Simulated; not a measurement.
# GaNb4S8, r2SCAN: a self-consistent calculation at fixed positions

Program: an electronic-structure code (development build), plane waves with its own PAW datasets. The cell is strained, with displaced atoms. It was generated, and needn't be a real material.

## Input

Lengths are in Å, energies in eV and positions fractional. Keys for the starting density, mixing and convergence are left out.

```yaml
crystal:
  lattice:
    - [0.014612, 5.001577, 5.15678]
    - [5.054639, 0.217543, 4.953849]
    - [5.378446, 5.122453, -0.106264]
  atoms:
    - { symbol: Ga, position: [0.965212, 0.994619, 0.02822] }
    - { symbol: Nb, position: [0.613148, 0.616404, 0.592123] }
    - { symbol: Nb, position: [0.183386, 0.584483, 0.63488] }
    - { symbol: Nb, position: [0.599873, 0.600821, 0.192632] }
    - { symbol: Nb, position: [0.619552, 0.149415, 0.612156] }
    - { symbol: S, position: [0.3663, 0.366469, 0.349015] }
    - { symbol: S, position: [0.900371, 0.362541, 0.378775] }
    - { symbol: S, position: [0.375929, 0.404507, 0.900501] }
    - { symbol: S, position: [0.327339, 0.911151, 0.366664] }
    - { symbol: S, position: [0.869206, 0.887768, 0.867873] }
    - { symbol: S, position: [0.415067, 0.869702, 0.839865] }
    - { symbol: S, position: [0.853819, 0.82973, 0.441314] }
    - { symbol: S, position: [0.858641, 0.397387, 0.878535] }
kpoints:
  mp_grid: { grid: [3, 3, 3], shift: [0.5, 0.5, 0.5] }
magnetization:
  spin_polarized: false
scf:
  occupations: { method: methfessel_paxton, width: 0.0129 }
  lower_state_search: "off"
hamiltonian:
  pseudopotentials: { kind: paw }
  xc: r2scan
basis:
  ecutwfc: 500
```

## Result

- Free energy: -29304.0422 eV per cell, -2254.1571 eV per atom (its zero depends on the PAW datasets)
- Energy extrapolated to zero smearing: -29304.0422 eV per cell
- Valence electrons: 113
- k-points at the start of the run: 14
- Spin: not polarised

Electrons near each atom are the smooth valence density's integral over a sphere (radii in Å: Ga 1.40, Nb 1.40, S 1.32). The spheres may overlap, only waves up to 11 Å⁻¹ are summed, and the values aren't ionic charges.

| Atom | Electrons |
|---|---|
| Ga 1 | 12.06 |
| Nb 2 | 11.42 |
| Nb 3 | 11.27 |
| Nb 4 | 11.21 |
| Nb 5 | 11.27 |
| S 6 | 5.33 |
| S 7 | 5.45 |
| S 8 | 5.44 |
| S 9 | 5.39 |
| S 10 | 5.49 |
| S 11 | 5.40 |
| S 12 | 5.52 |
| S 13 | 5.43 |

Long-wave Fourier components of the smooth valence density, as the integral over the cell of the density times exp(-iG·r), in electrons:

| h k l | d, Å | Re | Im |
|---|---|---|---|
| 0 0 1 | 6.077 | -10.1 | 10.0 |
| 1 1 1 | 5.923 | -6.93 | -7.72 |
| 1 0 0 | 5.889 | -8.97 | 13.3 |
| 0 1 0 | 5.589 | -8.56 | 10.8 |
| 0 1 1 | 5.193 | 13.2 | -1.23 |
| 1 1 0 | 5.101 | 15.0 | 2.75 |
| 1 0 1 | 4.944 | 15.6 | -0.51 |
| 1 0 -1 | 3.755 | 11.7 | 0.88 |
| 1 1 2 | 3.708 | 12.8 | -0.39 |
| 2 1 1 | 3.590 | 10.9 | 5.48 |
| 1 2 1 | 3.533 | 9.94 | -0.08 |
| 0 1 -1 | 3.511 | 11.3 | -1.07 |
| 1 -1 0 | 3.466 | 11.7 | 4.79 |
| 0 1 2 | 3.222 | 17.4 | 4.82 |

This state isn't known to be the ground state.
